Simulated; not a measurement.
# H2Hf, r2SCAN: a self-consistent calculation at fixed positions

Program: an electronic-structure code (development build), plane waves with its own PAW datasets. The cell matches entry 2310961 of the Crystallography Open Database, at 1.039 times its volume per atom.

## Input

Lengths are in Å, energies in eV and positions fractional. Keys for the starting density, mixing and convergence are left out.

```yaml
crystal:
  lattice:
    - [-1.761118, 1.761118, 2.208234]
    - [1.761118, -1.761118, 2.208234]
    - [1.761118, 1.761118, -2.208234]
  atoms:
    - { symbol: H, position: [0.75, 0.25, 0.5] }
    - { symbol: H, position: [0.25, 0.75, 0.5] }
    - { symbol: Hf, position: [0.0, 0.0, 0.0] }
kpoints:
  mp_grid: { grid: [6, 6, 7], shift: [0.0, 0.0, 0.0] }
magnetization:
  spin_polarized: false
scf:
  occupations: { method: fermi_dirac, width: 0.0305 }
  lower_state_search: "off"
hamiltonian:
  pseudopotentials: { kind: paw }
  xc: r2scan
basis:
  ecutwfc: 500
```

## Result

- Free energy: -15766.5102 eV per cell, -5255.5034 eV per atom (its zero depends on the PAW datasets)
- Energy extrapolated to zero smearing: -15766.5086 eV per cell
- Valence electrons: 28
- k-points at the start of the run: 76
- Spin: not polarised

Electrons near each atom are the smooth valence density's integral over a sphere (radii in Å: H 0.66, Hf 1.40). The spheres may overlap, only waves up to 11 Å⁻¹ are summed, and the values aren't ionic charges.

| Atom | Electrons |
|---|---|
| H 1 | 0.74 |
| H 2 | 0.74 |
| Hf 3 | 24.04 |

Long-wave Fourier components of the smooth valence density, as its integral over the cell times exp(-iG·r), in electrons:

| h k l | d, Å | Re | Im |
|---|---|---|---|
| 0 1 0 | 2.754 | 16.3 | 0.00 |
| 0 1 -1 | 2.754 | 16.3 | 0.00 |
| 1 0 0 | 2.754 | 16.3 | 0.00 |
| 1 0 -1 | 2.754 | 16.3 | 0.00 |
| 0 0 1 | 2.491 | 14.0 | 0.00 |
| 1 -1 0 | 2.491 | 14.0 | 0.00 |
| 1 1 -1 | 2.208 | 12.5 | 0.00 |
| 1 -1 1 | 1.761 | 11.0 | 0.00 |
| 1 -1 -1 | 1.761 | 11.0 | 0.00 |
| 0 2 -1 | 1.652 | 10.1 | 0.00 |
| 1 1 0 | 1.652 | 10.1 | 0.00 |
| 1 1 -2 | 1.652 | 10.1 | 0.00 |
| 2 0 -1 | 1.652 | 10.1 | 0.00 |
| 0 1 1 | 1.484 | 7.68 | 0.00 |

This state isn't known to be the ground state.
